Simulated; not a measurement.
# In2Tm4, PBE: a self-consistent calculation at fixed positions

Program: an electronic-structure code (development build), plane waves with its own PAW datasets. The cell matches entry 1538933 of the Crystallography Open Database, at 1.038 times its volume per atom.

## Input

Lengths are in Å, energies in eV and positions fractional. Keys for the starting density, mixing and convergence are left out.

```yaml
crystal:
  lattice:
    - [5.33980395, 0.0, 0.0]
    - [-2.66990198, 4.62440792, 0.0]
    - [0.0, 0.0, 6.70361054]
  atoms:
    - { symbol: In, position: [0.3333, 0.6667, 0.25] }
    - { symbol: In, position: [0.6666, 0.3333, 0.75] }
    - { symbol: Tm, position: [0.3333, 0.6667, 0.75], spin: 2.0 }
    - { symbol: Tm, position: [0.6666, 0.3333, 0.25], spin: 2.0 }
    - { symbol: Tm, position: [0.0, 0.0, 0.0], spin: 2.0 }
    - { symbol: Tm, position: [0.0, 0.0, 0.5], spin: 2.0 }
kpoints:
  mp_grid: { grid: [4, 4, 3], shift: [0.0, 0.0, 0.5] }
magnetization:
  spin_polarized: true
scf:
  occupations: { method: gaussian, width: 0.1015 }
hamiltonian:
  pseudopotentials: { kind: paw }
  xc: pbe
basis:
  ecutwfc: 420
```

## Result

- Free energy: -62844.1586 eV per cell, -10474.0264 eV per atom (its zero depends on the PAW datasets)
- Energy extrapolated to zero smearing: -62844.0597 eV per cell
- Valence electrons: 118
- k-points at the start of the run: 26 (the crystal's symmetry wasn't imposed)
- Spin: collinear
- Total spin moment of the cell: about 6.2 μB

Electrons near each atom are the smooth valence density's integral over a sphere (radii in Å: In 1.40, Tm 1.40). The spheres may overlap, only waves up to 11 Å⁻¹ are summed, and the values aren't ionic charges. The spin moments are the program's own, from other spheres that don't overlap.

| Atom | Electrons | Spin moment, μB |
|---|---|---|
| In 1 | 11.55 | 0.07 |
| In 2 | 11.55 | 0.07 |
| Tm 3 | 20.83 | 1.42 |
| Tm 4 | 20.83 | 1.42 |
| Tm 5 | 20.77 | 1.40 |
| Tm 6 | 20.77 | 1.40 |

Long-wave Fourier components of the smooth valence density, as its integral over the cell times exp(-iG·r), in electrons:

| h k l | d, Å | Re | Im |
|---|---|---|---|
| 0 1 0 | 4.624 | 8.89 | 0.00 |
| 1 -1 0 | 4.624 | 8.88 | -0.01 |
| 1 0 0 | 4.624 | 8.88 | -0.01 |
| 0 1 1 | 3.807 | -14.8 | 0.00 |
| 0 1 -1 | 3.807 | 14.8 | 0.00 |
| 1 -1 1 | 3.807 | -14.8 | -0.01 |
| 1 -1 -1 | 3.807 | 14.8 | 0.01 |
| 1 0 1 | 3.807 | 14.8 | 0.01 |
| 1 0 -1 | 3.807 | -14.8 | -0.01 |
| 0 0 2 | 3.352 | -16.7 | 0.00 |
| 0 1 2 | 2.714 | 51.2 | 0.00 |
| 0 1 -2 | 2.714 | 51.2 | 0.00 |
| 1 -1 2 | 2.714 | 51.2 | 0.01 |
| 1 -1 -2 | 2.714 | 51.2 | 0.01 |

A later search on this cell and these settings reached a state 1.8 meV per atom lower, so the state above isn't the ground state. An open f shell has many self-consistent states, and a run often ends in a higher one.
